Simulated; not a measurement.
# Dy2C4Ni2, a composed functional +U: a self-consistent calculation at fixed positions

Program: an electronic-structure code (development build), plane waves with its own PAW datasets. The cell is a slab in vacuum. It was generated, and needn't be a real material.

## Input

Lengths are in Å, energies in eV and positions fractional. Keys for the starting density, mixing and convergence are left out.

```yaml
crystal:
  lattice:
    - [3.611858, 0.0, 0.0]
    - [1.075833, -3.636001, 0.0]
    - [0.0, 0.0, 18.422817]
  atoms:
    - { symbol: Dy, position: [0.024847, 0.033014, 0.049778], spin: 5.0 }
    - { symbol: Dy, position: [0.070783, 0.980073, 0.246392], spin: 5.0 }
    - { symbol: C, position: [0.477762, 0.078371, 0.141208] }
    - { symbol: C, position: [0.52673, 0.082524, 0.335649] }
    - { symbol: C, position: [0.193497, 0.391146, 0.148965] }
    - { symbol: C, position: [0.182166, 0.432748, 0.337722] }
    - { symbol: Ni, position: [0.704347, 0.632671, 0.142331], spin: 2.0 }
    - { symbol: Ni, position: [0.717088, 0.551694, 0.341693], spin: 2.0 }
kpoints:
  mp_grid: { grid: [5, 5, 1], shift: [0.0, 0.5, 0.0] }
magnetization:
  spin_polarized: true
scf:
  occupations: { method: fermi_dirac, width: 0.0582 }
hamiltonian:
  pseudopotentials: { kind: paw }
  xc: { exchange: rpbe, correlation: lda }
  hubbard:
    projectors: all-electron-ortho-atomic
    sites: [{ species: Ni, l: d, u_eff: 1.5 }]
basis:
  ecutwfc: 420
```

## Result

- Free energy: -34161.1231 eV per cell, -4270.1404 eV per atom (its zero depends on the PAW datasets)
- Energy extrapolated to zero smearing: -34161.0520 eV per cell
- Valence electrons: 92
- k-points at the start of the run: 13
- Spin: collinear
- Total spin moment of the cell: about 9.4 μB

Electrons near each atom are the smooth valence density's integral over a sphere (radii in Å: Dy 1.40, C 1.06, Ni 1.38). The spheres may overlap, only waves up to 11 Å⁻¹ are summed, and the values aren't ionic charges. The spin moments are the program's own, from other spheres that don't overlap.

| Atom | Electrons | Spin moment, μB |
|---|---|---|
| Dy 1 | 17.97 | 4.43 |
| Dy 2 | 18.00 | 4.63 |
| C 3 | 4.62 | 0.00 |
| C 4 | 3.92 | -0.01 |
| C 5 | 4.47 | 0.00 |
| C 6 | 4.25 | 0.00 |
| Ni 7 | 18.97 | 0.03 |
| Ni 8 | 18.69 | 0.01 |

Long-wave Fourier components of the smooth valence density, as its integral over the cell times exp(-iG·r), in electrons:

| h k l | d, Å | Re | Im |
|---|---|---|---|
| 0 0 1 | 18.423 | 21.3 | -67.6 |
| 0 0 2 | 9.211 | -19.8 | -13.6 |
| 0 0 3 | 6.141 | 11.1 | -10.0 |
| 0 0 4 | 4.606 | -13.4 | -21.0 |
| 0 0 5 | 3.685 | -9.05 | 10.7 |
| 0 1 0 | 3.636 | 4.41 | 8.98 |
| 0 1 1 | 3.567 | 23.9 | 1.97 |
| 0 1 -1 | 3.567 | 6.34 | 0.14 |
| 1 0 0 | 3.463 | 15.9 | 15.1 |
| 1 0 1 | 3.404 | 23.9 | -10.2 |
| 1 0 -1 | 3.404 | -0.27 | 6.63 |
| 0 1 2 | 3.382 | 8.98 | -18.2 |
| 0 1 -2 | 3.382 | 1.05 | 5.63 |
| 1 0 2 | 3.242 | -0.18 | -9.49 |

This state isn't known to be the ground state. An open f shell has many self-consistent states, and a run often ends in a higher one.
